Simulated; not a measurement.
# RbKLi2S2, revPBE0: a self-consistent calculation at fixed positions

Program: an electronic-structure code (development build), plane waves with its own PAW datasets. The cell is a crystal's, with a point defect. It was generated, and needn't be a real material.

## Input

Lengths are in Å, energies in eV and positions fractional. Keys for the starting density, mixing and convergence are left out.

```yaml
crystal:
  lattice:
    - [2.647432, 4.506044, 0.112543]
    - [-2.65615, 4.511077, 0.055649]
    - [0.093438, 0.159478, 8.743766]
  atoms:
    - { symbol: Rb, position: [0.949688, 0.023101, 0.953111] }
    - { symbol: K, position: [0.013278, 0.042578, 0.502688] }
    - { symbol: Li, position: [0.607292, 0.705242, 0.303454] }
    - { symbol: Li, position: [0.350101, 0.228693, 0.751351] }
    - { symbol: S, position: [0.357942, 0.325543, 0.253869] }
    - { symbol: S, position: [0.64006, 0.652209, 0.759722] }
kpoints:
  mp_grid: { grid: [3, 3, 1], shift: [0, 0, 0] }
magnetization:
  spin_polarized: false
scf:
  occupations: { method: fermi_dirac }
hamiltonian:
  pseudopotentials: { kind: paw }
  xc: revpbe0
basis:
  ecutwfc: 420
```

## Result

The hybrid ran on the mesh above. Its free energy and density were then corrected to a 4×4×2 mesh, by adding the change that a revPBE run showed between the two meshes.

- Free energy: -7039.0933 eV per cell, -1173.1822 eV per atom (its zero depends on the PAW datasets)
- Valence electrons: 36
- k-points at the start of the run: 5
- Spin: not polarised

Electrons near each atom are the smooth valence density's integral over a sphere (radii in Å: Rb 1.40, K 1.40, Li 1.40, S 1.32). The spheres may overlap, only waves up to 11 Å⁻¹ are summed, and the values aren't ionic charges.

| Atom | Electrons |
|---|---|
| Rb 1 | 7.46 |
| K 2 | 7.80 |
| Li 3 | 2.24 |
| Li 4 | 2.29 |
| S 5 | 5.13 |
| S 6 | 5.18 |

Long-wave Fourier components of the smooth valence density, as its integral over the cell times exp(-iG·r), in electrons:

| h k l | d, Å | Re | Im |
|---|---|---|---|
| 0 0 1 | 8.738 | -1.16 | 2.50 |
| 0 1 0 | 4.575 | 7.49 | -3.00 |
| 1 0 0 | 4.565 | 3.73 | 0.93 |
| 1 1 0 | 4.506 | 6.52 | -2.40 |
| 0 0 2 | 4.369 | -0.97 | 5.18 |
| 1 0 1 | 4.109 | -4.73 | 4.03 |
| 1 1 1 | 4.067 | 4.43 | 4.58 |
| 0 1 1 | 4.054 | -3.51 | 2.58 |
| 0 1 -1 | 4.053 | 2.35 | -1.51 |
| 1 0 -1 | 3.986 | 3.22 | 0.13 |
| 1 1 -1 | 3.946 | -4.86 | 2.08 |
| 1 0 2 | 3.217 | 13.3 | 2.30 |
| 1 1 2 | 3.196 | 13.6 | 1.13 |
| 0 1 2 | 3.160 | 10.9 | 0.41 |

This state isn't known to be the ground state.
